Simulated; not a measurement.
# Ni8LiAs4, r2SCAN +U: a self-consistent calculation at fixed positions

Program: an electronic-structure code (development build), plane waves with its own PAW datasets. The cell is a known structure type with other elements put in, at an estimated volume. It was generated, and needn't be a real material.

## Input

Lengths are in Å, energies in eV and positions fractional. Keys for the starting density, mixing and convergence are left out.

```yaml
crystal:
  lattice:
    - [0.0, 0.0, 3.65183]
    - [4.809761, -4.809761, 1.825915]
    - [4.809761, 4.809761, -1.825915]
  atoms:
    - { symbol: Ni, position: [0.3712, 0.6467, 0.3891] }
    - { symbol: Ni, position: [0.0179, 0.6109, 0.6467] }
    - { symbol: Ni, position: [0.6288, 0.3533, 0.6109] }
    - { symbol: Ni, position: [0.9821, 0.3891, 0.3533] }
    - { symbol: Ni, position: [0.672, 0.543, 0.887] }
    - { symbol: Ni, position: [0.215, 0.113, 0.543] }
    - { symbol: Ni, position: [0.328, 0.457, 0.113] }
    - { symbol: Ni, position: [0.785, 0.887, 0.457] }
    - { symbol: Li, position: [0.0, 0.0, 0.0] }
    - { symbol: As, position: [0.4289, 0.8131, 0.6709] }
    - { symbol: As, position: [0.242, 0.3291, 0.8131] }
    - { symbol: As, position: [0.5711, 0.1869, 0.3291] }
    - { symbol: As, position: [0.758, 0.6709, 0.1869] }
kpoints:
  mp_grid: { grid: [5, 3, 3], shift: [0.5, 0.5, 0.5] }
magnetization:
  spin_polarized: false
scf:
  occupations: { method: fermi_dirac, width: 0.0137 }
  lower_state_search: "off"
hamiltonian:
  pseudopotentials: { kind: paw }
  xc: r2scan
  hubbard: { projectors: atomic, sites: [{ species: Ni, l: d, u_eff: 3.41 }] }
basis:
  ecutwfc: 500
```

## Result

- Free energy: -66417.8772 eV per cell, -5109.0675 eV per atom (its zero depends on the PAW datasets)
- Energy extrapolated to zero smearing: -66417.8750 eV per cell
- Valence electrons: 207
- k-points at the start of the run: 23
- Spin: not polarised

Electrons near each atom are the smooth valence density's integral over a sphere (radii in Å: Ni 1.38, Li 1.40, As 1.40). The spheres may overlap, only waves up to 11 Å⁻¹ are summed, and the values aren't ionic charges.

| Atom | Electrons |
|---|---|
| Ni 1 | 18.49 |
| Ni 2 | 18.49 |
| Ni 3 | 18.49 |
| Ni 4 | 18.49 |
| Ni 5 | 18.37 |
| Ni 6 | 18.37 |
| Ni 7 | 18.37 |
| Ni 8 | 18.37 |
| Li 9 | 2.27 |
| As 10 | 14.72 |
| As 11 | 14.72 |
| As 12 | 14.72 |
| As 13 | 14.72 |

Eigenvalues of the Hubbard occupation matrices (for one spin):

- Ni 1 3d: 0.89 0.90 0.91 0.95 0.96
- Ni 2 3d: 0.89 0.90 0.92 0.95 0.96
- Ni 3 3d: 0.89 0.90 0.91 0.95 0.96
- Ni 4 3d: 0.89 0.90 0.92 0.95 0.96
- Ni 5 3d: 0.89 0.90 0.94 0.94 0.95
- Ni 6 3d: 0.89 0.90 0.94 0.94 0.95
- Ni 7 3d: 0.89 0.90 0.94 0.94 0.95
- Ni 8 3d: 0.89 0.90 0.94 0.94 0.95

Long-wave Fourier components of the smooth valence density, as its integral over the cell times exp(-iG·r), in electrons:

| h k l | d, Å | Re | Im |
|---|---|---|---|
| 0 0 1 | 6.802 | -53.4 | 0.00 |
| 0 1 0 | 6.802 | -53.4 | 0.00 |
| 0 1 1 | 4.810 | -24.2 | 0.00 |
| 0 1 -1 | 4.810 | -24.2 | 0.00 |
| 1 0 0 | 3.414 | -15.1 | 0.00 |
| 1 0 -1 | 3.414 | -15.1 | 0.00 |
| 1 1 0 | 3.414 | -15.1 | 0.00 |
| 1 1 -1 | 3.414 | -15.1 | 0.00 |
| 0 0 2 | 3.401 | 1.27 | 0.00 |
| 0 2 0 | 3.401 | 1.27 | 0.00 |
| 0 1 2 | 3.042 | 28.1 | 0.00 |
| 0 1 -2 | 3.042 | 13.7 | 0.00 |
| 0 2 1 | 3.042 | 13.7 | 0.00 |
| 0 2 -1 | 3.042 | 28.1 | 0.00 |

This state isn't known to be the ground state.
